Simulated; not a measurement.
# Ti4Sn2O10, BLYP: a self-consistent calculation at fixed positions

Program: an electronic-structure code (development build), plane waves with its own PAW datasets. The cell is a known structure type with other elements put in, at an estimated volume. It was generated, and needn't be a real material.

## Input

Lengths are in Å, energies in eV and positions fractional. Keys for the starting density, mixing and convergence are left out.

```yaml
crystal:
  lattice:
    - [0.0, 5.352674, 0.0]
    - [5.350385, -2.676337, 0.0]
    - [2.769694, 0.0, -6.991888]
  atoms:
    - { symbol: Ti, position: [0.631, 0.2594, 0.7804] }
    - { symbol: Ti, position: [0.3716, 0.7406, 0.7196] }
    - { symbol: Ti, position: [0.369, 0.7406, 0.2196] }
    - { symbol: Ti, position: [0.6284, 0.2594, 0.2804] }
    - { symbol: Sn, position: [0.0, 0.0, 0.0] }
    - { symbol: Sn, position: [0.0, 0.0, 0.5] }
    - { symbol: O, position: [0.029, 0.38, 0.344] }
    - { symbol: O, position: [0.649, 0.62, 0.156] }
    - { symbol: O, position: [0.971, 0.62, 0.656] }
    - { symbol: O, position: [0.351, 0.38, 0.844] }
    - { symbol: O, position: [0.261, 0.836, 0.944] }
    - { symbol: O, position: [0.425, 0.164, 0.556] }
    - { symbol: O, position: [0.739, 0.164, 0.056] }
    - { symbol: O, position: [0.575, 0.836, 0.444] }
    - { symbol: O, position: [0.805, 0.0, 0.75] }
    - { symbol: O, position: [0.195, 0.0, 0.25] }
kpoints:
  mp_grid: { grid: [4, 4, 3], shift: [0.0, 0.0, 0.5] }
magnetization:
  spin_polarized: false
scf:
  occupations: { method: gaussian, width: 0.222 }
  lower_state_search: "off"
hamiltonian:
  pseudopotentials: { kind: paw }
  xc: blyp
basis:
  ecutwfc: 420
```

## Result

- Free energy: -27811.7741 eV per cell, -1738.2359 eV per atom (its zero depends on the PAW datasets)
- Energy extrapolated to zero smearing: -27811.6150 eV per cell
- Valence electrons: 136
- k-points at the start of the run: 17
- Spin: not polarised

Electrons near each atom are the smooth valence density's integral over a sphere (radii in Å: Ti 1.40, Sn 1.40, O 0.95). The spheres may overlap, only waves up to 11 Å⁻¹ are summed, and the values aren't ionic charges.

| Atom | Electrons |
|---|---|
| Ti 1 | 11.12 |
| Ti 2 | 11.12 |
| Ti 3 | 11.12 |
| Ti 4 | 11.12 |
| Sn 5 | 12.49 |
| Sn 6 | 12.49 |
| O 7 | 5.70 |
| O 8 | 5.70 |
| O 9 | 5.70 |
| O 10 | 5.70 |
| O 11 | 5.70 |
| O 12 | 5.70 |
| O 13 | 5.70 |
| O 14 | 5.70 |
| O 15 | 5.71 |
| O 16 | 5.71 |

Long-wave Fourier components of the smooth valence density, as its integral over the cell times exp(-iG·r), in electrons:

| h k l | d, Å | Re | Im |
|---|---|---|---|
| 0 1 0 | 4.974 | 25.7 | 0.00 |
| 1 0 0 | 4.714 | -6.76 | 0.00 |
| 1 -1 0 | 4.714 | -6.76 | 0.00 |
| 1 0 1 | 4.269 | -0.49 | 0.00 |
| 1 -1 -1 | 4.269 | 0.49 | 0.00 |
| 1 0 -1 | 3.626 | -1.69 | 0.00 |
| 1 -1 1 | 3.626 | 1.69 | 0.00 |
| 0 1 2 | 3.538 | 36.7 | 0.00 |
| 0 0 2 | 3.496 | -13.9 | 0.00 |
| 1 0 2 | 3.077 | 27.5 | 0.00 |
| 1 -1 -2 | 3.077 | 27.5 | 0.00 |
| 1 1 1 | 2.955 | -1.91 | 0.00 |
| 1 -2 -1 | 2.955 | 1.91 | 0.00 |
| 1 1 0 | 2.819 | 30.6 | 0.00 |

This state isn't known to be the ground state.
